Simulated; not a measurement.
# SnRb2I6, a composed functional: a self-consistent calculation at fixed positions

Program: an electronic-structure code (development build), plane waves with its own PAW datasets. The cell is disordered. It was generated, and needn't be a real material.

## Input

Lengths are in Å, energies in eV and positions fractional. Keys for the starting density, mixing and convergence are left out.

```yaml
crystal:
  lattice:
    - [7.645885, 0.112537, -0.272772]
    - [-0.234348, 6.879352, 1.352815]
    - [1.532013, -0.547086, 7.428873]
  atoms:
    - { symbol: Sn, position: [0.063368, 0.243073, 0.013902] }
    - { symbol: Rb, position: [0.562983, 0.249946, 0.120398] }
    - { symbol: Rb, position: [0.239624, 0.744311, 0.068382] }
    - { symbol: I, position: [0.800068, 0.829177, 0.363462] }
    - { symbol: I, position: [0.74166, 0.743167, 0.853206] }
    - { symbol: I, position: [0.071378, 0.323594, 0.42799] }
    - { symbol: I, position: [0.678883, 0.155648, 0.629053] }
    - { symbol: I, position: [0.353887, 0.443116, 0.679073] }
    - { symbol: I, position: [0.359094, 0.893455, 0.520325] }
kpoints:
  mp_grid: { grid: [3, 3, 3], shift: [0.5, 0.0, 0.0] }
magnetization:
  spin_polarized: false
scf:
  occupations: { method: fermi_dirac }
  lower_state_search: "off"
hamiltonian:
  pseudopotentials: { kind: paw }
  xc:
    exchange: { pbe: { weight: 1.0, kappa: 0.969, mu: 0.205 } }
    correlation: lda
basis:
  ecutwfc: 420
```

## Result

- Free energy: -58059.1542 eV per cell, -6451.0171 eV per atom (its zero depends on the PAW datasets)
- Energy extrapolated to zero smearing: -58059.0217 eV per cell
- Valence electrons: 134
- k-points at the start of the run: 14
- Spin: not polarised

Electrons near each atom are the smooth valence density's integral over a sphere (radii in Å: Sn 1.40, Rb 1.40, I 1.40). The spheres may overlap, only waves up to 11 Å⁻¹ are summed, and the values aren't ionic charges.

| Atom | Electrons |
|---|---|
| Sn 1 | 11.98 |
| Rb 2 | 7.44 |
| Rb 3 | 7.45 |
| I 4 | 15.06 |
| I 5 | 15.08 |
| I 6 | 15.06 |
| I 7 | 15.03 |
| I 8 | 15.04 |
| I 9 | 15.09 |

Long-wave Fourier components of the smooth valence density, as the integral over the cell of the density times exp(-iG·r), in electrons:

| h k l | d, Å | Re | Im |
|---|---|---|---|
| 1 0 0 | 7.538 | -2.87 | 3.79 |
| 0 0 1 | 7.449 | -22.5 | 11.5 |
| 0 1 0 | 6.965 | 6.32 | -5.52 |
| 1 0 1 | 5.814 | 5.54 | -16.4 |
| 0 1 1 | 5.413 | -8.06 | -4.47 |
| 1 -1 0 | 5.235 | 7.77 | 27.0 |
| 1 1 0 | 5.004 | -18.5 | 7.67 |
| 1 0 -1 | 4.900 | 10.8 | 23.0 |
| 0 1 -1 | 4.814 | -10.9 | 10.5 |
| 1 1 1 | 4.593 | -5.18 | 0.44 |
| 1 -1 1 | 4.344 | 11.2 | -5.89 |
| 1 -1 -1 | 4.224 | 16.4 | -12.5 |
| 1 1 -1 | 3.821 | 13.5 | -10.0 |
| 2 0 0 | 3.769 | -22.1 | -0.88 |

This state isn't known to be the ground state.
